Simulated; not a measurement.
# Ti2F4Be2S2, r2SCAN +U: a self-consistent calculation at fixed positions

Program: an electronic-structure code (development build), plane waves with its own PAW datasets. The cell is a stack of two films. It was generated, and needn't be a real material.

## Input

Lengths are in Å, energies in eV and positions fractional. Keys for the starting density, mixing and convergence are left out.

```yaml
crystal:
  lattice:
    - [3.546482, 0.002944, -0.007619]
    - [0.002944, 3.521263, 0.009217]
    - [-0.022751, 0.027522, 10.535171]
  atoms:
    - { symbol: Ti, position: [0.177647, 0.432588, 0.061786] }
    - { symbol: Ti, position: [0.682492, 0.932403, 0.321295] }
    - { symbol: F, position: [0.188725, 0.951669, 0.195985] }
    - { symbol: F, position: [0.715302, 0.421137, 0.458685] }
    - { symbol: F, position: [0.699527, 0.446732, 0.192784] }
    - { symbol: F, position: [0.209314, 0.924769, 0.455229] }
    - { symbol: Be, position: [0.357906, 0.000795, 0.698438] }
    - { symbol: Be, position: [0.835849, 0.502431, 0.921625] }
    - { symbol: S, position: [0.819396, 0.995007, 0.592632] }
    - { symbol: S, position: [0.331205, 0.512366, 0.811442] }
kpoints:
  mp_grid: { grid: [5, 5, 2], shift: [0.0, 0.5, 0.0] }
magnetization:
  spin_polarized: true
scf:
  occupations: { method: gaussian, width: 0.0139 }
hamiltonian:
  pseudopotentials: { kind: paw }
  xc: r2scan
  hubbard:
    projectors: all-electron-ortho-atomic
    sites: [{ species: Ti, l: d, u_eff: 6.88 }]
basis:
  ecutwfc: 500
```

## Result

- Free energy: -10242.4151 eV per cell, -1024.2415 eV per atom (its zero depends on the PAW datasets)
- Energy extrapolated to zero smearing: -10242.4151 eV per cell
- Valence electrons: 68
- k-points at the start of the run: 26
- Spin: collinear
- Total spin moment of the cell: about 6.0 μB

Electrons near each atom are the smooth valence density's integral over a sphere (radii in Å: Ti 1.40, F 0.96, Be 1.31, S 1.32). The spheres may overlap, only waves up to 11 Å⁻¹ are summed, and the values aren't ionic charges. The spin moments are the program's own, from other spheres that don't overlap.

| Atom | Electrons | Spin moment, μB |
|---|---|---|
| Ti 1 | 10.88 | 1.32 |
| Ti 2 | 10.74 | 1.48 |
| F 3 | 6.81 | 0.01 |
| F 4 | 6.73 | 0.22 |
| F 5 | 6.81 | 0.02 |
| F 6 | 6.76 | 0.16 |
| Be 7 | 2.38 | 0.02 |
| Be 8 | 2.41 | 0.14 |
| S 9 | 5.32 | 0.58 |
| S 10 | 5.57 | 0.06 |

Long-wave Fourier components of the smooth valence density, as its integral over the cell times exp(-iG·r), in electrons:

| h k l | d, Å | Re | Im |
|---|---|---|---|
| 0 0 1 | 10.535 | -4.58 | -20.3 |
| 0 0 2 | 5.268 | 0.35 | -1.57 |
| 1 0 0 | 3.546 | 0.54 | 0.47 |
| 0 1 0 | 3.521 | -0.07 | 0.09 |
| 0 0 3 | 3.512 | -8.70 | -6.10 |
| 1 0 -1 | 3.365 | -1.55 | -12.3 |
| 1 0 1 | 3.357 | 8.48 | -11.7 |
| 0 1 1 | 3.345 | -13.1 | -9.14 |
| 0 1 -1 | 3.334 | -15.7 | 0.47 |
| 1 0 -2 | 2.948 | 11.8 | 0.42 |
| 1 0 2 | 2.936 | -0.42 | -11.4 |
| 0 1 2 | 2.934 | -11.8 | 1.03 |
| 0 1 -2 | 2.920 | -2.55 | -9.29 |
| 0 0 4 | 2.634 | 3.78 | 3.47 |

This state isn't known to be the ground state.
